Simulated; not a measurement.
# Tm2In2, PBE +U: a self-consistent calculation at fixed positions

Program: an electronic-structure code (development build), plane waves with its own PAW datasets. The cell matches entry 2310953 of the Crystallography Open Database, at 1.009 times its volume per atom.

## Input

Lengths are in Å, energies in eV and positions fractional. Keys for the starting density, mixing and convergence are left out.

```yaml
crystal:
  lattice:
    - [3.74981737, 3.74981737, 0.0]
    - [3.74981737, -3.74981737, 0.0]
    - [0.0, 0.0, 3.74981737]
  atoms:
    - { symbol: Tm, position: [0.0, 0.5, 0.5] }
    - { symbol: Tm, position: [0.5, 0.0, 0.5] }
    - { symbol: In, position: [0.0, 0.0, 0.0] }
    - { symbol: In, position: [0.5, 0.5, 0.0] }
kpoints:
  mp_grid: { grid: [4, 4, 5], shift: [0.5, 0.5, 0.5] }
magnetization:
  spin_polarized: true
scf:
  occupations: { method: fermi_dirac }
hamiltonian:
  pseudopotentials: { kind: paw }
  xc: pbe
  hubbard:
    projectors: all-electron-ortho-atomic
    sites: [{ species: Tm, l: f, u_eff: 3.91 }]
basis:
  ecutwfc: 420
```

## Result

- Free energy: -37019.9187 eV per cell, -9254.9797 eV per atom (its zero depends on the PAW datasets)
- Energy extrapolated to zero smearing: -37019.8670 eV per cell
- Valence electrons: 72
- k-points at the start of the run: 40 (the crystal's symmetry wasn't imposed)
- Spin: collinear
- Total spin moment of the cell: about 2.2 μB

Electrons near each atom are the smooth valence density's integral over a sphere (radii in Å: Tm 1.40, In 1.40). The spheres may overlap, only waves up to 11 Å⁻¹ are summed, and the values aren't ionic charges. The spin moments are the program's own, from other spheres that don't overlap.

| Atom | Electrons | Spin moment, μB |
|---|---|---|
| Tm 1 | 20.96 | 1.09 |
| Tm 2 | 20.96 | 1.09 |
| In 3 | 11.53 | 0.00 |
| In 4 | 11.53 | 0.00 |

Long-wave Fourier components of the smooth valence density, as its integral over the cell times exp(-iG·r), in electrons:

| h k l | d, Å | Re | Im |
|---|---|---|---|
| 0 0 1 | 3.750 | -17.3 | 0.00 |
| 1 1 0 | 3.750 | -17.3 | 0.00 |
| 1 -1 0 | 3.750 | -17.3 | 0.00 |
| 0 2 0 | 2.651 | 42.7 | 0.00 |
| 1 1 1 | 2.651 | 42.7 | 0.00 |
| 1 1 -1 | 2.651 | 42.7 | 0.00 |
| 1 -1 1 | 2.651 | 42.7 | 0.00 |
| 1 -1 -1 | 2.651 | 42.7 | 0.00 |
| 2 0 0 | 2.651 | 42.7 | 0.00 |
| 0 2 1 | 2.165 | -14.9 | 0.00 |
| 0 2 -1 | 2.165 | -14.9 | 0.00 |
| 2 0 1 | 2.165 | -14.9 | 0.00 |
| 2 0 -1 | 2.165 | -14.9 | 0.00 |
| 0 0 2 | 1.875 | 30.5 | 0.00 |

This state isn't known to be the ground state. An open f shell has many self-consistent states, and a run often ends in a higher one.
